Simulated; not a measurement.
# Ge2ThRu2, r2SCAN: a self-consistent calculation at fixed positions

Program: an electronic-structure code (development build), plane waves with its own PAW datasets. The cell matches entry 1539361 of the Crystallography Open Database, at 1.002 times its volume per atom.

## Input

Lengths are in Å, energies in eV and positions fractional. Keys for the starting density, mixing and convergence are left out.

```yaml
crystal:
  lattice:
    - [-2.13366972, 2.13366972, 4.97489315]
    - [2.13366972, -2.13366972, 4.97489315]
    - [2.13366972, 2.13366972, -4.97489315]
  atoms:
    - { symbol: Ge, position: [0.375, 0.375, 0.0] }
    - { symbol: Ge, position: [0.625, 0.625, 0.0] }
    - { symbol: Th, position: [0.0, 0.0, 0.0] }
    - { symbol: Ru, position: [0.75, 0.25, 0.5] }
    - { symbol: Ru, position: [0.25, 0.75, 0.5] }
kpoints:
  mp_grid: { grid: [5, 5, 6], shift: [0.0, 0.0, 0.5] }
magnetization:
  spin_polarized: false
scf:
  occupations: { method: gaussian, width: 0.2488 }
  lower_state_search: "off"
hamiltonian:
  pseudopotentials: { kind: paw }
  xc: r2scan
basis:
  ecutwfc: 500
```

## Result

- Free energy: -33635.4456 eV per cell, -6727.0891 eV per atom (its zero depends on the PAW datasets)
- Energy extrapolated to zero smearing: -33635.4070 eV per cell
- Valence electrons: 72
- k-points at the start of the run: 45
- Spin: not polarised

Electrons near each atom are the smooth valence density's integral over a sphere (radii in Å: Ge 1.40, Th 1.40, Ru 1.40). The spheres may overlap, only waves up to 11 Å⁻¹ are summed, and the values aren't ionic charges.

| Atom | Electrons |
|---|---|
| Ge 1 | 13.52 |
| Ge 2 | 13.52 |
| Th 3 | 8.45 |
| Ru 4 | 15.40 |
| Ru 5 | 15.40 |

Long-wave Fourier components of the smooth valence density, as its integral over the cell times exp(-iG·r), in electrons:

| h k l | d, Å | Re | Im |
|---|---|---|---|
| 1 1 -1 | 4.975 | -18.9 | 0.00 |
| 0 1 0 | 3.922 | -9.73 | 0.00 |
| 0 1 -1 | 3.922 | -9.73 | 0.00 |
| 1 0 0 | 3.922 | -9.73 | 0.00 |
| 1 0 -1 | 3.922 | -9.73 | 0.00 |
| 0 0 1 | 3.018 | 3.71 | 0.00 |
| 1 -1 0 | 3.018 | 3.71 | 0.00 |
| 1 2 -2 | 2.619 | 15.3 | 0.00 |
| 1 2 -1 | 2.619 | 15.3 | 0.00 |
| 2 1 -2 | 2.619 | 15.3 | 0.00 |
| 2 1 -1 | 2.619 | 15.3 | 0.00 |
| 0 2 -1 | 2.580 | 19.1 | 0.00 |
| 1 1 0 | 2.580 | 19.1 | 0.00 |
| 1 1 -2 | 2.580 | 19.1 | 0.00 |

This state isn't known to be the ground state.
